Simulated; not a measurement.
# Cs4P6, PBE: a self-consistent calculation at fixed positions

Program: an electronic-structure code (development build), plane waves with its own PAW datasets. The cell is a known structure type with other elements put in, at an estimated volume. It was generated, and needn't be a real material.

## Input

Lengths are in Å, energies in eV and positions fractional. Keys for the starting density, mixing and convergence are left out.

```yaml
crystal:
  lattice:
    - [-4.975681, 0.0, 4.650024]
    - [4.975681, 0.0, 4.650024]
    - [0.0, 7.549967, 4.650024]
  atoms:
    - { symbol: Cs, position: [0.718, 0.282, 0.0] }
    - { symbol: Cs, position: [0.282, 0.718, 0.0] }
    - { symbol: Cs, position: [0.75, 0.25, 0.5] }
    - { symbol: Cs, position: [0.25, 0.75, 0.5] }
    - { symbol: P, position: [0.1333, 0.1333, 0.147] }
    - { symbol: P, position: [0.2803, 0.2803, 0.853] }
    - { symbol: P, position: [0.8667, 0.8667, 0.853] }
    - { symbol: P, position: [0.7197, 0.7197, 0.147] }
    - { symbol: P, position: [0.8519, 0.8519, 0.2962] }
    - { symbol: P, position: [0.1481, 0.1481, 0.7038] }
kpoints:
  mp_grid: { grid: [3, 3, 3], shift: [0.5, 0.5, 0.0] }
magnetization:
  spin_polarized: false
scf:
  occupations: { method: gaussian, width: 0.0541 }
  lower_state_search: "off"
hamiltonian:
  pseudopotentials: { kind: paw }
  xc: pbe
basis:
  ecutwfc: 420
```

## Result

- Free energy: -27221.9425 eV per cell, -2722.1942 eV per atom (its zero depends on the PAW datasets)
- Energy extrapolated to zero smearing: -27221.9425 eV per cell
- Valence electrons: 66
- k-points at the start of the run: 8
- Spin: not polarised

Electrons near each atom are the smooth valence density's integral over a sphere (radii in Å: Cs 1.40, P 1.39). The spheres may overlap, only waves up to 11 Å⁻¹ are summed, and the values aren't ionic charges.

| Atom | Electrons |
|---|---|
| Cs 1 | 6.71 |
| Cs 2 | 6.71 |
| Cs 3 | 6.69 |
| Cs 4 | 6.69 |
| P 5 | 4.58 |
| P 6 | 4.58 |
| P 7 | 4.58 |
| P 8 | 4.58 |
| P 9 | 4.56 |
| P 10 | 4.56 |

Long-wave Fourier components of the smooth valence density, as its integral over the cell times exp(-iG·r), in electrons:

| h k l | d, Å | Re | Im |
|---|---|---|---|
| 0 0 1 | 7.550 | 8.06 | 0.00 |
| 0 1 0 | 6.196 | 5.97 | 0.00 |
| 0 1 1 | 6.196 | 5.97 | 0.00 |
| 1 0 0 | 6.196 | 5.97 | 0.00 |
| 1 0 1 | 6.196 | 5.97 | 0.00 |
| 1 -1 0 | 4.976 | -1.31 | 0.00 |
| 1 1 1 | 4.650 | -4.94 | 0.00 |
| 1 -1 1 | 4.155 | 6.03 | 0.00 |
| 1 -1 -1 | 4.155 | 6.03 | 0.00 |
| 0 1 2 | 4.045 | -6.84 | 0.00 |
| 0 1 -1 | 4.045 | -6.84 | 0.00 |
| 1 0 2 | 4.045 | -6.84 | 0.00 |
| 1 0 -1 | 4.045 | -6.84 | 0.00 |
| 1 1 0 | 3.959 | 10.8 | 0.00 |

This state isn't known to be the ground state.
